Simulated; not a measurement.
# Ga4H4, PBE: a self-consistent calculation at fixed positions

Program: an electronic-structure code (development build), plane waves with its own PAW datasets. The cell is disordered. It was generated, and needn't be a real material.

## Input

Lengths are in Å, energies in eV and positions fractional. Keys for the starting density, mixing and convergence are left out.

```yaml
crystal:
  lattice:
    - [3.854653, 0.526988, 1.088107]
    - [0.92002, 3.82211, 0.023087]
    - [0.147649, 0.362817, 4.246606]
  atoms:
    - { symbol: Ga, position: [0.579513, 0.520779, 0.776739] }
    - { symbol: Ga, position: [0.546562, 0.091141, 0.436789] }
    - { symbol: Ga, position: [0.872835, 0.499925, 0.175139] }
    - { symbol: Ga, position: [0.102945, 0.706009, 0.538524] }
    - { symbol: H, position: [0.167024, 0.78821, 0.104217] }
    - { symbol: H, position: [0.321, 0.942626, 0.204448] }
    - { symbol: H, position: [0.333988, 0.416332, 0.17723] }
    - { symbol: H, position: [0.090244, 0.121004, 0.689747] }
kpoints:
  mp_grid: { grid: [5, 5, 5], shift: [0.0, 0.0, 0.5] }
magnetization:
  spin_polarized: false
scf:
  occupations: { method: fermi_dirac }
  lower_state_search: "off"
hamiltonian:
  pseudopotentials: { kind: paw }
  xc: pbe
basis:
  ecutwfc: 420
```

## Result

- Free energy: -15185.9211 eV per cell, -1898.2401 eV per atom (its zero depends on the PAW datasets)
- Energy extrapolated to zero smearing: -15185.8871 eV per cell
- Valence electrons: 56
- k-points at the start of the run: 63
- Spin: not polarised

Electrons near each atom are the smooth valence density's integral over a sphere (radii in Å: Ga 1.40, H 0.66). The spheres may overlap, only waves up to 11 Å⁻¹ are summed, and the values aren't ionic charges.

| Atom | Electrons |
|---|---|
| Ga 1 | 12.89 |
| Ga 2 | 12.97 |
| Ga 3 | 12.79 |
| Ga 4 | 13.02 |
| H 5 | 0.72 |
| H 6 | 0.73 |
| H 7 | 0.78 |
| H 8 | 0.69 |

Long-wave Fourier components of the smooth valence density, as its integral over the cell times exp(-iG·r), in electrons:

| h k l | d, Å | Re | Im |
|---|---|---|---|
| 0 0 1 | 4.051 | -12.4 | -1.72 |
| 0 1 0 | 3.680 | -13.5 | 5.60 |
| 1 0 0 | 3.609 | -3.09 | 6.48 |
| 1 0 1 | 3.213 | 5.30 | -1.73 |
| 1 1 0 | 3.171 | -0.89 | 3.14 |
| 1 1 1 | 2.869 | 1.77 | -2.13 |
| 0 1 -1 | 2.744 | -5.62 | 0.89 |
| 0 1 1 | 2.704 | -14.0 | -6.79 |
| 1 0 -1 | 2.366 | -0.43 | 11.6 |
| 1 1 -1 | 2.240 | 0.21 | -28.1 |
| 1 -1 0 | 2.226 | -11.2 | -15.1 |
| 1 -1 1 | 2.132 | 8.35 | 16.2 |
| 1 0 2 | 2.046 | 1.71 | -21.3 |
| 0 0 2 | 2.025 | -0.47 | -2.93 |

This state isn't known to be the ground state.
